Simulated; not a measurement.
# I4Tl2Pd2, HSE06: a self-consistent calculation at fixed positions

Program: an electronic-structure code (development build), plane waves with its own PAW datasets. The cell is a known structure type with other elements put in, at an estimated volume. It was generated, and needn't be a real material.

## Input

Lengths are in Å, energies in eV and positions fractional. Keys for the starting density, mixing and convergence are left out.

```yaml
crystal:
  lattice:
    - [-4.13136092, 4.13136092, 3.79451209]
    - [4.13136092, -4.13136092, 3.79451209]
    - [4.13136092, 4.13136092, -3.79451209]
  atoms:
    - { symbol: I, position: [0.682, 0.182, 0.864] }
    - { symbol: I, position: [0.182, 0.318, 0.5] }
    - { symbol: I, position: [0.318, 0.818, 0.136] }
    - { symbol: I, position: [0.818, 0.682, 0.5] }
    - { symbol: Tl, position: [0.25, 0.25, 0.0] }
    - { symbol: Tl, position: [0.75, 0.75, 0.0] }
    - { symbol: Pd, position: [0.25, 0.75, 0.5] }
    - { symbol: Pd, position: [0.75, 0.25, 0.5] }
kpoints:
  mp_grid: { grid: [2, 2, 2], shift: [0, 0, 0] }
magnetization:
  spin_polarized: false
scf:
  occupations: { method: fermi_dirac }
hamiltonian:
  pseudopotentials: { kind: paw }
  xc: hse06
basis:
  ecutwfc: 420
```

## Result

The hybrid ran on the mesh above. Its free energy and density were then corrected to a 3×3×3 mesh, by adding the change that a PBE run showed between the two meshes.

- Free energy: -66917.9429 eV per cell, -8364.7429 eV per atom (its zero depends on the PAW datasets)
- Valence electrons: 130
- k-points at the start of the run: 4
- Spin: not polarised

Electrons near each atom are the smooth valence density's integral over a sphere (radii in Å: I 1.40, Tl 1.40, Pd 1.40). The spheres may overlap, only waves up to 11 Å⁻¹ are summed, and the values aren't ionic charges.

| Atom | Electrons |
|---|---|
| I 1 | 15.05 |
| I 2 | 15.05 |
| I 3 | 15.05 |
| I 4 | 15.05 |
| Tl 5 | 11.12 |
| Tl 6 | 11.12 |
| Pd 7 | 17.07 |
| Pd 8 | 17.07 |

Long-wave Fourier components of the smooth valence density, as its integral over the cell times exp(-iG·r), in electrons:

| h k l | d, Å | Re | Im |
|---|---|---|---|
| 0 0 1 | 5.843 | -20.5 | 0.00 |
| 1 -1 0 | 5.843 | -20.5 | 0.00 |
| 1 -1 1 | 4.131 | 13.1 | 0.00 |
| 1 -1 -1 | 4.131 | 13.1 | 0.00 |
| 1 1 -1 | 3.795 | 3.80 | 0.00 |
| 0 1 1 | 3.322 | 30.1 | 0.00 |
| 0 1 -2 | 3.322 | -30.1 | 0.00 |
| 1 0 1 | 3.322 | -30.1 | 0.00 |
| 1 0 -2 | 3.322 | 30.1 | 0.00 |
| 1 -2 0 | 3.322 | -30.1 | 0.00 |
| 1 -2 1 | 3.322 | 30.1 | 0.00 |
| 2 -1 0 | 3.322 | 30.1 | 0.00 |
| 2 -1 -1 | 3.322 | -30.1 | 0.00 |
| 0 2 -1 | 3.182 | 2.53 | 0.00 |

This state isn't known to be the ground state.
